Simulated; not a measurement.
# EuPd3B, BLYP: a self-consistent calculation at fixed positions

Program: an electronic-structure code (development build), plane waves with its own PAW datasets. The cell is strained, with displaced atoms. It was generated, and needn't be a real material.

## Input

Lengths are in Å, energies in eV and positions fractional. Keys for the starting density, mixing and convergence are left out.

```yaml
crystal:
  lattice:
    - [4.254417, -0.011755, 0.001406]
    - [-0.011755, 4.248759, -0.002336]
    - [0.001406, -0.002336, 4.291321]
  atoms:
    - { symbol: Eu, position: [0.98819, 0.966844, 0.024679] }
    - { symbol: Pd, position: [0.961737, 0.516438, 0.497192] }
    - { symbol: Pd, position: [0.485085, 0.020028, 0.46377] }
    - { symbol: Pd, position: [0.507729, 0.502144, 0.001981] }
    - { symbol: B, position: [0.500689, 0.536248, 0.479915] }
kpoints:
  mp_grid: { grid: [4, 4, 4], shift: [0.0, 0.5, 0.5] }
magnetization:
  spin_polarized: false
scf:
  occupations: { method: fermi_dirac }
  lower_state_search: "off"
hamiltonian:
  pseudopotentials: { kind: paw }
  xc: blyp
basis:
  ecutwfc: 420
```

## Result

- Free energy: -29902.0805 eV per cell, -5980.4161 eV per atom (its zero depends on the PAW datasets)
- Energy extrapolated to zero smearing: -29901.8106 eV per cell
- Valence electrons: 74
- k-points at the start of the run: 32
- Spin: not polarised

Electrons near each atom are the smooth valence density's integral over a sphere (radii in Å: Eu 1.40, Pd 1.40, B 1.15). The spheres may overlap, only waves up to 11 Å⁻¹ are summed, and the values aren't ionic charges.

| Atom | Electrons |
|---|---|
| Eu 1 | 14.89 |
| Pd 2 | 17.61 |
| Pd 3 | 17.58 |
| Pd 4 | 17.56 |
| B 5 | 3.28 |

Long-wave Fourier components of the smooth valence density, as its integral over the cell times exp(-iG·r), in electrons:

| h k l | d, Å | Re | Im |
|---|---|---|---|
| 0 0 1 | 4.291 | -3.78 | -5.89 |
| 1 0 0 | 4.254 | -4.39 | 3.72 |
| 0 1 0 | 4.249 | -4.26 | 2.92 |
| 1 0 1 | 3.022 | -0.90 | 0.81 |
| 0 1 -1 | 3.021 | -0.76 | 5.63 |
| 1 0 -1 | 3.020 | -0.75 | -1.73 |
| 0 1 1 | 3.018 | -0.68 | -1.53 |
| 1 -1 0 | 3.015 | 0.17 | -7.92 |
| 1 1 0 | 2.998 | -1.02 | 0.39 |
| 1 -1 1 | 2.468 | 34.2 | 4.60 |
| 1 -1 -1 | 2.465 | 35.5 | 2.91 |
| 1 1 -1 | 2.458 | 34.8 | 1.89 |
| 1 1 1 | 2.457 | 35.5 | 3.77 |
| 0 0 2 | 2.146 | 30.5 | 1.83 |

A later search on this cell and these settings reached a state 6.6 meV per atom lower, so the state above isn't the ground state.
